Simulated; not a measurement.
# BiO8Cr2Tl, PBE: a self-consistent calculation at fixed positions

Program: an electronic-structure code (development build), plane waves with its own PAW datasets. The cell is a known structure type with other elements put in, then strained and with its atoms displaced. It was generated, and needn't be a real material.

## Input

Lengths are in Å, energies in eV and positions fractional. Keys for the starting density, mixing and convergence are left out.

```yaml
crystal:
  lattice:
    - [0.064274, 5.275294, -0.018524]
    - [5.226646, 0.064274, -0.115101]
    - [2.779679, 2.691385, -6.232843]
  atoms:
    - { symbol: Bi, position: [0.505149, 0.487484, 0.008785] }
    - { symbol: O, position: [0.200555, 0.329644, 0.848185] }
    - { symbol: O, position: [0.66149, 0.034724, 0.166625] }
    - { symbol: O, position: [0.936381, 0.838932, 0.848344] }
    - { symbol: O, position: [0.168404, 0.798834, 0.148625] }
    - { symbol: Cr, position: [0.010953, 0.007607, 0.996811] }
    - { symbol: O, position: [0.788732, 0.407738, 0.6621] }
    - { symbol: O, position: [0.607994, 0.459772, 0.327551] }
    - { symbol: O, position: [0.55505, 0.930944, 0.661149] }
    - { symbol: O, position: [0.06697, 0.195369, 0.341739] }
    - { symbol: Tl, position: [0.256728, 0.744649, 0.497038] }
    - { symbol: Cr, position: [0.765915, 0.265817, 0.481647] }
kpoints:
  mp_grid: { grid: [4, 4, 3], shift: [0.0, 0.5, 0.0] }
magnetization:
  spin_polarized: false
scf:
  occupations: { method: fermi_dirac }
  lower_state_search: "off"
hamiltonian:
  pseudopotentials: { kind: paw }
  xc: pbe
basis:
  ecutwfc: 420
```

## Result

- Free energy: -35133.0583 eV per cell, -2927.7549 eV per atom (its zero depends on the PAW datasets)
- Energy extrapolated to zero smearing: -35133.0243 eV per cell
- Valence electrons: 104
- k-points at the start of the run: 24
- Spin: not polarised

Electrons near each atom are the smooth valence density's integral over a sphere (radii in Å: Bi 1.40, O 0.95, Cr 1.40, Tl 1.40). The spheres may overlap, only waves up to 11 Å⁻¹ are summed, and the values aren't ionic charges.

| Atom | Electrons |
|---|---|
| Bi 1 | 12.36 |
| O 2 | 5.63 |
| O 3 | 5.56 |
| O 4 | 5.54 |
| O 5 | 5.64 |
| Cr 6 | 15.49 |
| O 7 | 5.55 |
| O 8 | 5.67 |
| O 9 | 5.55 |
| O 10 | 5.67 |
| Tl 11 | 11.13 |
| Cr 12 | 15.73 |

Long-wave Fourier components of the smooth valence density, as its integral over the cell times exp(-iG·r), in electrons:

| h k l | d, Å | Re | Im |
|---|---|---|---|
| 0 0 1 | 6.162 | 2.47 | -2.33 |
| 0 1 1 | 4.885 | 4.15 | 4.97 |
| 1 0 1 | 4.860 | 3.95 | -5.48 |
| 1 0 0 | 4.838 | 4.51 | 6.35 |
| 0 1 0 | 4.734 | 3.25 | -6.28 |
| 1 1 1 | 3.756 | -0.94 | 0.12 |
| 1 -1 0 | 3.667 | 0.76 | -0.22 |
| 0 1 2 | 3.299 | 8.93 | -7.52 |
| 1 1 2 | 3.260 | 35.9 | -0.55 |
| 1 0 2 | 3.251 | 7.23 | 8.56 |
| 1 0 -1 | 3.231 | 6.02 | -10.3 |
| 1 -1 -1 | 3.188 | 36.4 | -2.98 |
| 0 1 -1 | 3.162 | 9.09 | 7.30 |
| 1 1 0 | 3.158 | 34.0 | -3.14 |

This state isn't known to be the ground state.
